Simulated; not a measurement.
# VCu3Se4, r2SCAN: a self-consistent calculation at fixed positions

Program: an electronic-structure code (development build), plane waves with its own PAW datasets. The cell is a known structure type with other elements put in, at an estimated volume. It was generated, and needn't be a real material.

## Input

Lengths are in Å, energies in eV and positions fractional. Keys for the starting density, mixing and convergence are left out.

```yaml
crystal:
  lattice:
    - [5.573899, 0.0, 0.0]
    - [0.0, 5.573899, 0.0]
    - [0.0, 0.0, 5.573899]
  atoms:
    - { symbol: V, position: [0.0, 0.0, 0.0] }
    - { symbol: Cu, position: [0.5, 0.0, 0.0] }
    - { symbol: Cu, position: [0.0, 0.5, 0.0] }
    - { symbol: Cu, position: [0.0, 0.0, 0.5] }
    - { symbol: Se, position: [0.235, 0.235, 0.235] }
    - { symbol: Se, position: [0.235, 0.765, 0.765] }
    - { symbol: Se, position: [0.765, 0.765, 0.235] }
    - { symbol: Se, position: [0.765, 0.235, 0.765] }
kpoints:
  mp_grid: { grid: [3, 3, 3], shift: [0.5, 0.5, 0.5] }
magnetization:
  spin_polarized: false
scf:
  occupations: { method: cold, width: 0.0256 }
  lower_state_search: "off"
hamiltonian:
  pseudopotentials: { kind: paw }
  xc: r2scan
basis:
  ecutwfc: 500
```

## Result

- Free energy: -44727.6757 eV per cell, -5590.9595 eV per atom (its zero depends on the PAW datasets)
- Energy extrapolated to zero smearing: -44727.6757 eV per cell
- Valence electrons: 134
- k-points at the start of the run: 4
- Spin: not polarised

Electrons near each atom are the smooth valence density's integral over a sphere (radii in Å: V 1.40, Cu 1.40, Se 1.40). The spheres may overlap, only waves up to 11 Å⁻¹ are summed, and the values aren't ionic charges.

| Atom | Electrons |
|---|---|
| V 1 | 12.75 |
| Cu 2 | 18.76 |
| Cu 3 | 18.76 |
| Cu 4 | 18.76 |
| Se 5 | 15.27 |
| Se 6 | 15.27 |
| Se 7 | 15.27 |
| Se 8 | 15.27 |

Long-wave Fourier components of the smooth valence density, as its integral over the cell times exp(-iG·r), in electrons:

| h k l | d, Å | Re | Im |
|---|---|---|---|
| 0 0 1 | 5.574 | 33.8 | 0.00 |
| 0 1 0 | 5.574 | 33.8 | 0.00 |
| 1 0 0 | 5.574 | 33.8 | 0.00 |
| 0 1 1 | 3.941 | -5.85 | 0.00 |
| 0 1 -1 | 3.941 | -5.85 | 0.00 |
| 1 0 1 | 3.941 | -5.85 | 0.00 |
| 1 0 -1 | 3.941 | -5.85 | 0.00 |
| 1 1 0 | 3.941 | -5.85 | 0.00 |
| 1 -1 0 | 3.941 | -5.85 | 0.00 |
| 1 1 1 | 3.218 | -36.3 | 44.8 |
| 1 1 -1 | 3.218 | -36.3 | -44.8 |
| 1 -1 1 | 3.218 | -36.3 | -44.8 |
| 1 -1 -1 | 3.218 | -36.3 | 44.8 |
| 0 0 2 | 2.787 | 9.40 | 0.00 |

This state isn't known to be the ground state.
